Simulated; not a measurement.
# Br2N2Hf2, r2SCAN with spin-orbit coupling: a self-consistent calculation at fixed positions

Program: an electronic-structure code (development build), plane waves with its own PAW datasets. The cell is strained, with displaced atoms. It was generated, and needn't be a real material.

## Input

Lengths are in Å, energies in eV and positions fractional. Keys for the starting density, mixing and convergence are left out.

```yaml
crystal:
  lattice:
    - [4.117697, -0.024704, -0.09319]
    - [-0.02137, 3.535008, -0.031435]
    - [-0.195684, -0.076307, 8.572071]
  atoms:
    - { symbol: Br, position: [0.286785, 0.260822, 0.345413] }
    - { symbol: Br, position: [0.734919, 0.707259, 0.659226] }
    - { symbol: "N", position: [0.245312, 0.221079, 0.964029] }
    - { symbol: "N", position: [0.741982, 0.745936, 0.038578] }
    - { symbol: Hf, position: [0.261182, 0.735814, 0.086192] }
    - { symbol: Hf, position: [0.774158, 0.215299, 0.892521] }
kpoints:
  mp_grid: { grid: [5, 5, 2], shift: [0.0, 0.0, 0.5] }
magnetization:
  noncollinear: true
  spin_orbit: true
scf:
  occupations: { method: fermi_dirac }
hamiltonian:
  pseudopotentials: { kind: paw_fr }
  xc: r2scan
basis:
  ecutwfc: 500
```

## Result

- Free energy: -37774.4118 eV per cell, -6295.7353 eV per atom (its zero depends on the PAW datasets)
- Energy extrapolated to zero smearing: -37774.4118 eV per cell
- Valence electrons: 76
- k-points at the start of the run: 25
- Spin: spinor wavefunctions, with every site's spin moment under 0.01 μB

Electrons near each atom are the smooth valence density's integral over a sphere (radii in Å: Br 1.40, N 1.02, Hf 1.40). The spheres may overlap, only waves up to 11 Å⁻¹ are summed, and the values aren't ionic charges.

| Atom | Electrons |
|---|---|
| Br 1 | 6.12 |
| Br 2 | 6.18 |
| N 3 | 5.21 |
| N 4 | 5.12 |
| Hf 5 | 24.41 |
| Hf 6 | 24.28 |

Long-wave Fourier components of the smooth valence density, as its integral over the cell times exp(-iG·r), in electrons:

| h k l | d, Å | Re | Im |
|---|---|---|---|
| 0 0 1 | 8.564 | 42.3 | 2.63 |
| 0 0 2 | 4.282 | 18.4 | 1.98 |
| 1 0 0 | 4.114 | 0.18 | -0.09 |
| 1 0 -1 | 3.776 | 28.7 | -4.67 |
| 1 0 1 | 3.644 | -24.6 | 1.47 |
| 0 1 0 | 3.534 | 1.80 | 0.30 |
| 0 1 -1 | 3.288 | -13.8 | -1.05 |
| 0 1 1 | 3.246 | 19.5 | 4.77 |
| 1 0 -2 | 3.037 | 24.2 | -8.12 |
| 1 0 2 | 2.901 | -23.1 | -1.19 |
| 0 0 3 | 2.855 | 2.24 | -2.05 |
| 0 1 -2 | 2.751 | -36.3 | -1.42 |
| 0 1 2 | 2.702 | 37.6 | 9.38 |
| 1 -1 0 | 2.698 | -20.0 | 7.23 |

This state isn't known to be the ground state.
